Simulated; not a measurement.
# Se4Co3, r2SCAN: a self-consistent calculation at fixed positions

Program: an electronic-structure code (development build), plane waves with its own PAW datasets. The cell is a known structure type with other elements put in, then strained and with its atoms displaced. It was generated, and needn't be a real material.

## Input

Lengths are in Å, energies in eV and positions fractional. Keys for the starting density, mixing and convergence are left out.

```yaml
crystal:
  lattice:
    - [-0.002836, 3.621311, 0.005826]
    - [2.997419, -1.803723, 5.778696]
    - [6.359072, -0.004973, -0.001483]
  atoms:
    - { symbol: Se, position: [0.393787, 0.775707, 0.956465] }
    - { symbol: Se, position: [0.636948, 0.260547, 0.040883] }
    - { symbol: Co, position: [0.213626, 0.498088, 0.786517], spin: 3.0 }
    - { symbol: Co, position: [0.780498, 0.52151, 0.170608], spin: 3.0 }
    - { symbol: Se, position: [0.870239, 0.742994, 0.454342] }
    - { symbol: Se, position: [0.12607, 0.304472, 0.519521] }
    - { symbol: Co, position: [0.473702, 0.995486, 0.500063], spin: 3.0 }
kpoints:
  mp_grid: { grid: [5, 3, 3], shift: [0.5, 0.5, 0.5] }
magnetization:
  spin_polarized: true
scf:
  occupations: { method: fermi_dirac }
hamiltonian:
  pseudopotentials: { kind: paw }
  xc: r2scan
basis:
  ecutwfc: 500
```

## Result

- Free energy: -37308.0461 eV per cell, -5329.7209 eV per atom (its zero depends on the PAW datasets)
- Energy extrapolated to zero smearing: -37307.9647 eV per cell
- Valence electrons: 115
- k-points at the start of the run: 23
- Spin: collinear
- Total spin moment of the cell: about 0.8 μB

Electrons near each atom are the smooth valence density's integral over a sphere (radii in Å: Se 1.40, Co 1.39). The spheres may overlap, only waves up to 11 Å⁻¹ are summed, and the values aren't ionic charges. The spin moments are the program's own, from other spheres that don't overlap.

| Atom | Electrons | Spin moment, μB |
|---|---|---|
| Se 1 | 15.05 | -0.04 |
| Se 2 | 15.19 | -0.03 |
| Co 3 | 16.49 | 1.62 |
| Co 4 | 16.67 | 1.52 |
| Se 5 | 15.02 | -0.04 |
| Se 6 | 14.98 | -0.02 |
| Co 7 | 16.19 | -2.22 |

Long-wave Fourier components of the smooth valence density, as the integral over the cell of the density times exp(-iG·r), in electrons:

| h k l | d, Å | Re | Im |
|---|---|---|---|
| 0 1 0 | 5.782 | -19.4 | 2.99 |
| 0 0 1 | 5.647 | -4.79 | -0.55 |
| 0 1 1 | 5.496 | -19.2 | -1.16 |
| 1 0 0 | 3.459 | -8.06 | -0.26 |
| 1 -1 0 | 3.453 | -20.6 | -0.25 |
| 0 1 -1 | 3.344 | -17.3 | 0.98 |
| 0 2 1 | 3.250 | -10.7 | 0.12 |
| 0 1 2 | 3.178 | 9.64 | 5.43 |
| 1 -1 -1 | 3.148 | 14.7 | -0.29 |
| 1 0 1 | 3.144 | 14.3 | 5.88 |
| 0 2 0 | 2.891 | -2.92 | 8.29 |
| 0 0 2 | 2.823 | 31.5 | -1.42 |
| 1 0 -1 | 2.787 | -43.3 | 7.44 |
| 1 -1 1 | 2.778 | -43.7 | -7.45 |

This state isn't known to be the ground state.
